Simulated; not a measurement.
# N6FeC6Ag3, a composed functional +U: a self-consistent calculation at fixed positions

Program: an electronic-structure code (development build), plane waves with its own PAW datasets. The cell is a slab in vacuum. It was generated, and needn't be a real material.

## Input

Lengths are in Å, energies in eV and positions fractional. Keys for the starting density, mixing and convergence are left out.

```yaml
crystal:
  lattice:
    - [6.776845, 0.0, 0.0]
    - [-3.290442, -9.676194, 0.0]
    - [0.0, 0.0, 21.18095345]
  atoms:
    - { symbol: "N", position: [0.150535, 0.104031, 0.48971745] }
    - { symbol: "N", position: [0.609205, 0.957215, 0.57212454] }
    - { symbol: "N", position: [0.697278, 0.20321, 0.42303141] }
    - { symbol: "N", position: [0.717143, 0.609315, 0.45255049] }
    - { symbol: "N", position: [0.180902, 0.482623, 0.52375406] }
    - { symbol: "N", position: [0.642847, 0.384918, 0.59869606] }
    - { symbol: Fe, position: [0.171869, 0.795864, 0.50693476] }
    - { symbol: C, position: [0.150046, 0.967537, 0.49726804] }
    - { symbol: C, position: [0.41986, 0.881272, 0.54743846] }
    - { symbol: C, position: [0.066862, 0.799376, 0.59242577] }
    - { symbol: C, position: [0.895563, 0.691165, 0.47340526] }
    - { symbol: C, position: [0.183835, 0.610203, 0.52398255] }
    - { symbol: C, position: [0.278937, 0.796387, 0.42846291] }
    - { symbol: Ag, position: [0.157159, 0.280478, 0.51312103] }
    - { symbol: Ag, position: [0.520366, 0.4742, 0.40130394] }
    - { symbol: Ag, position: [0.675552, 0.297029, 0.51398561] }
kpoints:
  mp_grid: { grid: [3, 2, 1], shift: [0.5, 0.0, 0.0] }
magnetization:
  spin_polarized: true
scf:
  occupations: { method: fermi_dirac }
hamiltonian:
  pseudopotentials: { kind: paw }
  xc: { exchange: { rpw86: 0.26, pbe: 0.74 }, correlation: pbe }
  hubbard:
    projectors: all-electron-ortho-atomic
    sites: [{ species: Fe, l: d, u_eff: 1.44 }]
efield:
  axis: 3
  dipole_correction: true
  amplitude: -0.24
basis:
  ecutwfc: 420
```

## Result

- Free energy: -31084.3276 eV per cell, -1942.7705 eV per atom (its zero depends on the PAW datasets)
- Energy extrapolated to zero smearing: -31084.2241 eV per cell
- Valence electrons: 127
- k-points at the start of the run: 4
- Spin: collinear
- Total spin moment of the cell: about 1.7 μB

Electrons near each atom are the smooth valence density's integral over a sphere (radii in Å: N 1.02, Fe 1.40, C 1.06, Ag 1.40). The spheres may overlap, only waves up to 11 Å⁻¹ are summed, and the values aren't ionic charges. The spin moments are the program's own, from other spheres that don't overlap.

| Atom | Electrons | Spin moment, μB |
|---|---|---|
| N 1 | 4.98 | 0.04 |
| N 2 | 4.74 | 0.03 |
| N 3 | 4.22 | 1.67 |
| N 4 | 5.10 | 0.01 |
| N 5 | 5.06 | 0.01 |
| N 6 | 4.25 | -1.68 |
| Fe 7 | 17.51 | -0.47 |
| C 8 | 3.88 | 0.00 |
| C 9 | 3.99 | -0.01 |
| C 10 | 3.07 | 0.77 |
| C 11 | 4.04 | 0.00 |
| C 12 | 4.09 | 0.01 |
| C 13 | 3.20 | 0.49 |
| Ag 14 | 18.33 | 0.01 |
| Ag 15 | 18.00 | 0.01 |
| Ag 16 | 17.99 | -0.06 |

Eigenvalues of the Hubbard occupation matrices (spin up; spin down):

- Fe 7 3d: 0.49 0.57 0.58 0.62 0.84; 0.52 0.67 0.78 0.80 0.87

Long-wave Fourier components of the smooth valence density, as the integral over the cell of the density times exp(-iG·r), in electrons:

| h k l | d, Å | Re | Im |
|---|---|---|---|
| 0 0 1 | 21.181 | -119 | -3.62 |
| 0 0 2 | 10.591 | 96.1 | 4.63 |
| 0 1 0 | 9.676 | -19.7 | -13.8 |
| 0 1 1 | 8.801 | 16.1 | 23.0 |
| 0 1 -1 | 8.801 | 16.8 | 3.60 |
| 0 1 2 | 7.144 | -8.29 | -27.6 |
| 0 1 -2 | 7.144 | -7.94 | 3.42 |
| 0 0 3 | 7.060 | -67.7 | -1.61 |
| 1 0 0 | 6.416 | -6.89 | -12.4 |
| 1 -1 0 | 6.376 | -3.15 | -23.6 |
| 1 0 1 | 6.141 | 5.64 | 22.4 |
| 1 0 -1 | 6.141 | 0.46 | 5.00 |
| 1 -1 1 | 6.105 | 2.43 | 10.5 |
| 1 -1 -1 | 6.105 | 7.14 | 32.2 |

A later search on this cell and these settings reached a state 2.1 meV per atom lower, so the state above isn't the ground state.
